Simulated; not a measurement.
# Ni5O5, r2SCAN: a self-consistent calculation at fixed positions

Program: an electronic-structure code (development build), plane waves with its own PAW datasets. The cell is a slab in vacuum. It was generated, and needn't be a real material.

## Input

Lengths are in Å, energies in eV and positions fractional. Keys for the starting density, mixing and convergence are left out.

```yaml
crystal:
  lattice:
    - [4.18382, 0.0, 0.0]
    - [-0.129986, -2.95595, 0.0]
    - [0.0, 0.0, 21.944755]
  atoms:
    - { symbol: Ni, position: [0.705973, 0.225418, 0.034652] }
    - { symbol: Ni, position: [0.225853, 0.711697, 0.103084] }
    - { symbol: Ni, position: [0.74315, 0.229256, 0.170187] }
    - { symbol: Ni, position: [0.188613, 0.844752, 0.233471] }
    - { symbol: Ni, position: [0.672572, 0.289234, 0.302186] }
    - { symbol: O, position: [0.264957, 0.250745, 0.035184] }
    - { symbol: O, position: [0.749463, 0.825206, 0.097985] }
    - { symbol: O, position: [0.229857, 0.312073, 0.171223] }
    - { symbol: O, position: [0.666638, 0.817579, 0.238093] }
    - { symbol: O, position: [0.204601, 0.273719, 0.306038] }
kpoints:
  mp_grid: { grid: [4, 6, 1], shift: [0.0, 0.5, 0.0] }
magnetization:
  spin_polarized: false
scf:
  occupations: { method: fermi_dirac }
  lower_state_search: "off"
hamiltonian:
  pseudopotentials: { kind: paw }
  xc: r2scan
basis:
  ecutwfc: 500
```

## Result

- Free energy: -32059.2015 eV per cell, -3205.9201 eV per atom (its zero depends on the PAW datasets)
- Energy extrapolated to zero smearing: -32059.0007 eV per cell
- Valence electrons: 120
- k-points at the start of the run: 12
- Spin: not polarised

Electrons near each atom are the smooth valence density's integral over a sphere (radii in Å: Ni 1.38, O 0.95). The spheres may overlap, only waves up to 11 Å⁻¹ are summed, and the values aren't ionic charges.

| Atom | Electrons |
|---|---|
| Ni 1 | 17.80 |
| Ni 2 | 17.76 |
| Ni 3 | 17.80 |
| Ni 4 | 17.82 |
| Ni 5 | 17.50 |
| O 6 | 5.58 |
| O 7 | 5.69 |
| O 8 | 5.71 |
| O 9 | 5.68 |
| O 10 | 5.53 |

Long-wave Fourier components of the smooth valence density, as its integral over the cell times exp(-iG·r), in electrons:

| h k l | d, Å | Re | Im |
|---|---|---|---|
| 0 0 1 | 21.945 | 48.3 | -86.6 |
| 0 0 2 | 10.972 | -26.0 | -42.0 |
| 0 0 3 | 7.315 | 0.33 | 0.40 |
| 0 0 4 | 5.486 | 12.0 | -21.9 |
| 0 0 5 | 4.389 | -9.71 | -16.9 |
| 1 0 0 | 4.180 | -4.86 | 8.37 |
| 1 0 1 | 4.106 | 2.65 | 4.44 |
| 1 0 -1 | 4.106 | -3.77 | 0.74 |
| 1 0 2 | 3.906 | -6.19 | -1.07 |
| 1 0 -2 | 3.906 | 2.00 | 7.53 |
| 0 0 6 | 3.658 | 1.33 | -2.14 |
| 1 0 3 | 3.629 | -9.76 | 11.5 |
| 1 0 -3 | 3.629 | -10.1 | 10.7 |
| 1 0 4 | 3.325 | 2.09 | 13.0 |

This state isn't known to be the ground state.
